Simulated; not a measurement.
# Pt3In3Pr3, PBE: a self-consistent calculation at fixed positions

Program: an electronic-structure code (development build), plane waves with its own PAW datasets. The cell is a known structure type with other elements put in, then strained and with its atoms displaced. It was generated, and needn't be a real material.

## Input

Lengths are in Å, energies in eV and positions fractional. Keys for the starting density, mixing and convergence are left out.

```yaml
crystal:
  lattice:
    - [3.735975, 6.521157, -0.048678]
    - [-3.77384, 6.543019, -0.032686]
    - [-0.008272, -0.024297, 3.999154]
  atoms:
    - { symbol: Pt, position: [0.995788, 0.989956, 0.517893] }
    - { symbol: In, position: [0.243526, 0.754211, 0.005854] }
    - { symbol: In, position: [0.744811, 0.981075, 0.983393] }
    - { symbol: In, position: [0.00102, 0.23688, 0.056332] }
    - { symbol: Pr, position: [0.601896, 0.418835, 0.49404] }
    - { symbol: Pr, position: [0.411035, 0.987594, 0.48453] }
    - { symbol: Pr, position: [0.994098, 0.604484, 0.488662] }
    - { symbol: Pt, position: [0.325061, 0.343382, 0.004658] }
    - { symbol: Pt, position: [0.652807, 0.666846, 0.984031] }
kpoints:
  mp_grid: { grid: [3, 3, 5], shift: [0.5, 0.5, 0.0] }
magnetization:
  spin_polarized: false
scf:
  occupations: { method: fermi_dirac, width: 0.0418 }
  lower_state_search: "off"
hamiltonian:
  pseudopotentials: { kind: paw }
  xc: pbe
basis:
  ecutwfc: 420
```

## Result

- Free energy: -75172.0566 eV per cell, -8352.4507 eV per atom (its zero depends on the PAW datasets)
- Energy extrapolated to zero smearing: -75171.9145 eV per cell
- Valence electrons: 132
- k-points at the start of the run: 23
- Spin: not polarised

Electrons near each atom are the smooth valence density's integral over a sphere (radii in Å: Pt 1.40, In 1.40, Pr 1.40). The spheres may overlap, only waves up to 11 Å⁻¹ are summed, and the values aren't ionic charges.

| Atom | Electrons |
|---|---|
| Pt 1 | 17.18 |
| In 2 | 11.72 |
| In 3 | 11.68 |
| In 4 | 11.65 |
| Pr 5 | 10.50 |
| Pr 6 | 10.50 |
| Pr 7 | 10.50 |
| Pt 8 | 16.98 |
| Pt 9 | 17.12 |

Long-wave Fourier components of the smooth valence density, as its integral over the cell times exp(-iG·r), in electrons:

| h k l | d, Å | Re | Im |
|---|---|---|---|
| 1 1 0 | 6.532 | 5.19 | -0.57 |
| 0 1 0 | 6.527 | 4.56 | 5.07 |
| 1 0 0 | 6.494 | 4.11 | 0.29 |
| 0 0 1 | 3.999 | 17.5 | -1.76 |
| 1 2 0 | 3.777 | 17.2 | 3.76 |
| 2 1 0 | 3.757 | 22.1 | 0.71 |
| 1 -1 0 | 3.755 | 22.1 | 4.67 |
| 1 1 -1 | 3.429 | -8.70 | -0.99 |
| 1 0 -1 | 3.420 | -9.60 | -0.20 |
| 0 1 -1 | 3.414 | -7.32 | -1.75 |
| 0 1 1 | 3.406 | -15.2 | 1.32 |
| 1 1 1 | 3.392 | -13.9 | 1.04 |
| 1 0 1 | 3.390 | -15.0 | -3.88 |
| 2 2 0 | 3.266 | 0.15 | -3.93 |

This state isn't known to be the ground state.
